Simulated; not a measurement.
# Sb4Be4Na4, PBE: a self-consistent calculation at fixed positions

Program: an electronic-structure code (development build), plane waves with its own PAW datasets. The cell is strained, with displaced atoms. It was generated, and needn't be a real material.

## Input

Lengths are in Å, energies in eV and positions fractional. Keys for the starting density, mixing and convergence are left out.

```yaml
crystal:
  lattice:
    - [6.102914, 3.566993, -0.010379]
    - [-2.076982, 3.640913, 0.0735]
    - [-0.094323, 0.136418, 9.43292]
  atoms:
    - { symbol: Sb, position: [0.176175, 0.564953, 0.232551] }
    - { symbol: Sb, position: [0.719023, 0.996865, 0.235811] }
    - { symbol: Sb, position: [0.316394, 0.964413, 0.750017] }
    - { symbol: Sb, position: [0.830291, 0.519058, 0.726492] }
    - { symbol: Be, position: [0.197429, 0.552696, 0.745211] }
    - { symbol: Be, position: [0.721743, 0.026569, 0.753756] }
    - { symbol: Be, position: [0.30675, 0.965487, 0.235543] }
    - { symbol: Be, position: [0.843679, 0.521087, 0.276267] }
    - { symbol: Na, position: [0.029178, 0.963582, 0.96908] }
    - { symbol: Na, position: [0.546466, 0.504639, 0.996832] }
    - { symbol: Na, position: [0.98739, 0.976273, 0.470185] }
    - { symbol: Na, position: [0.507987, 0.558043, 0.491423] }
kpoints:
  mp_grid: { grid: [3, 4, 2], shift: [0.5, 0.5, 0.0] }
magnetization:
  spin_polarized: false
scf:
  occupations: { method: fermi_dirac }
  lower_state_search: "off"
hamiltonian:
  pseudopotentials: { kind: paw }
  xc: pbe
basis:
  ecutwfc: 420
```

## Result

- Free energy: -32252.5393 eV per cell, -2687.7116 eV per atom (its zero depends on the PAW datasets)
- Energy extrapolated to zero smearing: -32252.5208 eV per cell
- Valence electrons: 104
- k-points at the start of the run: 12
- Spin: not polarised

Electrons near each atom are the smooth valence density's integral over a sphere (radii in Å: Sb 1.40, Be 1.31, Na 1.40). The spheres may overlap, only waves up to 11 Å⁻¹ are summed, and the values aren't ionic charges.

| Atom | Electrons |
|---|---|
| Sb 1 | 13.48 |
| Sb 2 | 13.31 |
| Sb 3 | 13.41 |
| Sb 4 | 13.36 |
| Be 5 | 2.24 |
| Be 6 | 1.89 |
| Be 7 | 2.13 |
| Be 8 | 2.03 |
| Na 9 | 8.29 |
| Na 10 | 8.20 |
| Na 11 | 8.29 |
| Na 12 | 8.21 |

Long-wave Fourier components of the smooth valence density, as the integral over the cell of the density times exp(-iG·r), in electrons:

| h k l | d, Å | Re | Im |
|---|---|---|---|
| 0 0 1 | 9.428 | 0.58 | -0.23 |
| 1 0 0 | 7.069 | 5.21 | 2.44 |
| 1 0 -1 | 5.664 | -2.45 | -0.13 |
| 1 0 1 | 5.647 | 1.47 | -4.21 |
| 0 0 2 | 4.714 | -21.9 | -1.12 |
| 0 1 0 | 4.189 | 0.97 | 14.9 |
| 1 0 -2 | 3.928 | -6.62 | -0.56 |
| 1 0 2 | 3.916 | -2.20 | 4.04 |
| 0 1 1 | 3.879 | 2.14 | -2.24 |
| 0 1 -1 | 3.780 | 0.14 | -0.86 |
| 1 1 0 | 3.621 | 16.0 | -1.08 |
| 1 -1 0 | 3.587 | 5.93 | -4.05 |
| 2 0 0 | 3.534 | -3.42 | -1.43 |
| 1 1 1 | 3.413 | 35.5 | -2.01 |

This state isn't known to be the ground state.
